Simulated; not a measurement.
# La2Co2AlC, PBE: a self-consistent calculation at fixed positions

Program: an electronic-structure code (development build), plane waves with its own PAW datasets. The cell is strained, with displaced atoms. It was generated, and needn't be a real material.

## Input

Lengths are in Å, energies in eV and positions fractional. Keys for the starting density, mixing and convergence are left out.

```yaml
crystal:
  lattice:
    - [-2.128988, 2.968979, 4.476495]
    - [4.170472, -0.032135, -0.018654]
    - [2.082015, 3.006165, -4.523131]
  atoms:
    - { symbol: La, position: [0.201827, 0.688307, 0.815163] }
    - { symbol: La, position: [0.816236, 0.330984, 0.194102] }
    - { symbol: Co, position: [0.294484, 0.022113, 0.28734] }
    - { symbol: Co, position: [0.705118, 0.98814, 0.687925] }
    - { symbol: Al, position: [0.479992, 0.486004, 0.505592] }
    - { symbol: C, position: [0.00721, 0.016621, 0.988581] }
kpoints:
  mp_grid: { grid: [4, 5, 4], shift: [0.0, 0.0, 0.0] }
magnetization:
  spin_polarized: false
scf:
  occupations: { method: fermi_dirac }
  lower_state_search: "off"
hamiltonian:
  pseudopotentials: { kind: paw }
  xc: pbe
basis:
  ecutwfc: 420
```

## Result

- Free energy: -23542.8845 eV per cell, -3923.8141 eV per atom (its zero depends on the PAW datasets)
- Energy extrapolated to zero smearing: -23542.8140 eV per cell
- Valence electrons: 63
- k-points at the start of the run: 42
- Spin: not polarised

Electrons near each atom are the smooth valence density's integral over a sphere (radii in Å: La 1.40, Co 1.39, Al 1.40, C 1.06). The spheres may overlap, only waves up to 11 Å⁻¹ are summed, and the values aren't ionic charges.

| Atom | Electrons |
|---|---|
| La 1 | 8.31 |
| La 2 | 8.28 |
| Co 3 | 17.32 |
| Co 4 | 17.21 |
| Al 5 | 2.38 |
| C 6 | 3.99 |

Long-wave Fourier components of the smooth valence density, as its integral over the cell times exp(-iG·r), in electrons:

| h k l | d, Å | Re | Im |
|---|---|---|---|
| 0 0 1 | 5.010 | -2.26 | -0.57 |
| 1 0 0 | 4.939 | -1.65 | -0.69 |
| 1 0 -1 | 4.490 | 24.3 | -2.12 |
| 1 -1 -1 | 3.795 | 26.3 | -1.47 |
| 0 1 0 | 3.769 | 24.7 | -1.01 |
| 1 -1 0 | 3.445 | -11.0 | 0.00 |
| 0 1 1 | 3.394 | -17.2 | 0.33 |
| 1 0 1 | 2.987 | -10.0 | -2.24 |
| 0 1 -1 | 2.735 | 2.15 | 0.06 |
| 2 -1 -1 | 2.731 | 4.44 | -0.04 |
| 1 -1 -2 | 2.729 | -2.64 | 1.44 |
| 1 0 -2 | 2.693 | -12.0 | 0.79 |
| 1 1 0 | 2.687 | -2.14 | -0.49 |
| 2 0 -1 | 2.660 | -9.68 | 0.53 |

This state isn't known to be the ground state.
